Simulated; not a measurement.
# FeCu, a composed functional: a self-consistent calculation at fixed positions

Program: an electronic-structure code (development build), plane waves with its own PAW datasets. The system is an isolated atom, molecule or cluster in a periodic box.

## Input

Lengths are in Å, energies in eV and positions fractional. Keys for the starting density, mixing and convergence are left out.

```yaml
crystal:
  lattice:
    - [14.032124, 0.0, 0.0]
    - [0.0, 10.640423, 0.0]
    - [0.0, 0.0, 14.464278]
  atoms:
    - { symbol: Fe, position: [0.612257373, 0.492835194, 0.362175908], spin: 4.0 }
    - { symbol: Cu, position: [0.387742627, 0.507164806, 0.637824092], spin: 1.0 }
kpoints:
  mp_grid: { grid: [1, 1, 1], shift: [0.0, 0.0, 0.0] }
magnetization:
  spin_polarized: true
scf:
  occupations: { method: fermi_dirac }
hamiltonian:
  pseudopotentials: { kind: paw }
  xc:
    exchange: { pbe: { weight: 1.0, kappa: 1.281, mu: 0.2203 } }
    correlation: pbesol
basis:
  ecutwfc: 420
```

## Result

- Free energy: -11116.5567 eV per cell, -5558.2784 eV per atom (its zero depends on the PAW datasets)
- Energy extrapolated to zero smearing: -11116.4477 eV per cell
- Valence electrons: 35
- k-points at the start of the run: 1
- Spin: collinear
- Total spin moment of the cell: about 5.0 μB

Electrons near each atom are the smooth valence density's integral over a sphere (radii in Å: Fe 1.40, Cu 1.40). The spheres may overlap, only waves up to 11 Å⁻¹ are summed, and the values aren't ionic charges. The spin moments are the program's own, from other spheres that don't overlap.

| Atom | Electrons | Spin moment, μB |
|---|---|---|
| Fe 1 | 14.72 | 4.02 |
| Cu 2 | 17.92 | 0.80 |

Long-wave Fourier components of the smooth valence density, as its integral over the cell times exp(-iG·r), in electrons:

| h k l | d, Å | Re | Im |
|---|---|---|---|
| 0 0 1 | 14.464 | -22.3 | 2.40 |
| 1 0 0 | 14.032 | -26.2 | -2.05 |
| 0 1 0 | 10.640 | -33.9 | 0.14 |
| 1 0 1 | 10.072 | 33.4 | -0.51 |
| 1 0 -1 | 10.072 | 0.00 | 3.19 |
| 0 1 1 | 8.571 | 20.5 | -2.52 |
| 0 1 -1 | 8.571 | 22.8 | 2.34 |
| 1 1 0 | 8.479 | 26.4 | 1.96 |
| 1 -1 0 | 8.479 | 24.4 | 2.18 |
| 1 1 1 | 7.314 | -32.2 | 0.65 |
| 1 1 -1 | 7.314 | -1.47 | -3.22 |
| 1 -1 1 | 7.314 | -32.6 | 0.37 |
| 1 -1 -1 | 7.314 | 1.48 | -3.22 |
| 0 0 2 | 7.232 | -5.25 | -3.18 |

This state isn't known to be the ground state.
